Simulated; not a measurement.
# CePb3, a composed functional: a self-consistent calculation at fixed positions

Program: an electronic-structure code (development build), plane waves with its own PAW datasets. The cell matches entry 1525520 of the Crystallography Open Database, at 0.977 times its volume per atom.

## Input

Lengths are in Å, energies in eV and positions fractional. Keys for the starting density, mixing and convergence are left out.

```yaml
crystal:
  lattice:
    - [4.836026, 0.0, 0.0]
    - [0.0, 4.836026, 0.0]
    - [0.0, 0.0, 4.836026]
  atoms:
    - { symbol: Ce, position: [0.0, 0.0, 0.0] }
    - { symbol: Pb, position: [0.0, 0.5, 0.5] }
    - { symbol: Pb, position: [0.5, 0.0, 0.5] }
    - { symbol: Pb, position: [0.5, 0.5, 0.0] }
kpoints:
  mp_grid: { grid: [4, 4, 4], shift: [0.0, 0.0, 0.0] }
magnetization:
  spin_polarized: false
scf:
  occupations: { method: fermi_dirac, width: 0.0317 }
  lower_state_search: standard
hamiltonian:
  pseudopotentials: { kind: paw }
  xc: { exchange: r2scan, correlation: pbe }
basis:
  ecutwfc: 500
```

## Result

- Free energy: -42347.6660 eV per cell, -10586.9165 eV per atom (its zero depends on the PAW datasets)
- Energy extrapolated to zero smearing: -42347.6515 eV per cell
- Valence electrons: 54
- k-points at the start of the run: 10
- Spin: not polarised

Electrons near each atom are the smooth valence density's integral over a sphere (radii in Å: Ce 1.40, Pb 1.40). The spheres may overlap, only waves up to 11 Å⁻¹ are summed, and the values aren't ionic charges.

| Atom | Electrons |
|---|---|
| Ce 1 | 9.30 |
| Pb 2 | 12.08 |
| Pb 3 | 12.08 |
| Pb 4 | 12.08 |

Long-wave Fourier components of the smooth valence density, as its integral over the cell times exp(-iG·r), in electrons:

| h k l | d, Å | Re | Im |
|---|---|---|---|
| 0 0 1 | 4.836 | -2.74 | 0.00 |
| 0 1 0 | 4.836 | -2.74 | 0.00 |
| 1 0 0 | 4.836 | -2.74 | 0.00 |
| 0 1 1 | 3.420 | -3.07 | 0.00 |
| 0 1 -1 | 3.420 | -3.07 | 0.00 |
| 1 0 1 | 3.420 | -3.07 | 0.00 |
| 1 0 -1 | 3.420 | -3.07 | 0.00 |
| 1 1 0 | 3.420 | -3.07 | 0.00 |
| 1 -1 0 | 3.420 | -3.07 | 0.00 |
| 1 1 1 | 2.792 | 24.7 | 0.00 |
| 1 1 -1 | 2.792 | 24.7 | 0.00 |
| 1 -1 1 | 2.792 | 24.7 | 0.00 |
| 1 -1 -1 | 2.792 | 24.7 | 0.00 |
| 0 0 2 | 2.418 | 20.1 | 0.00 |

This state isn't known to be the ground state.
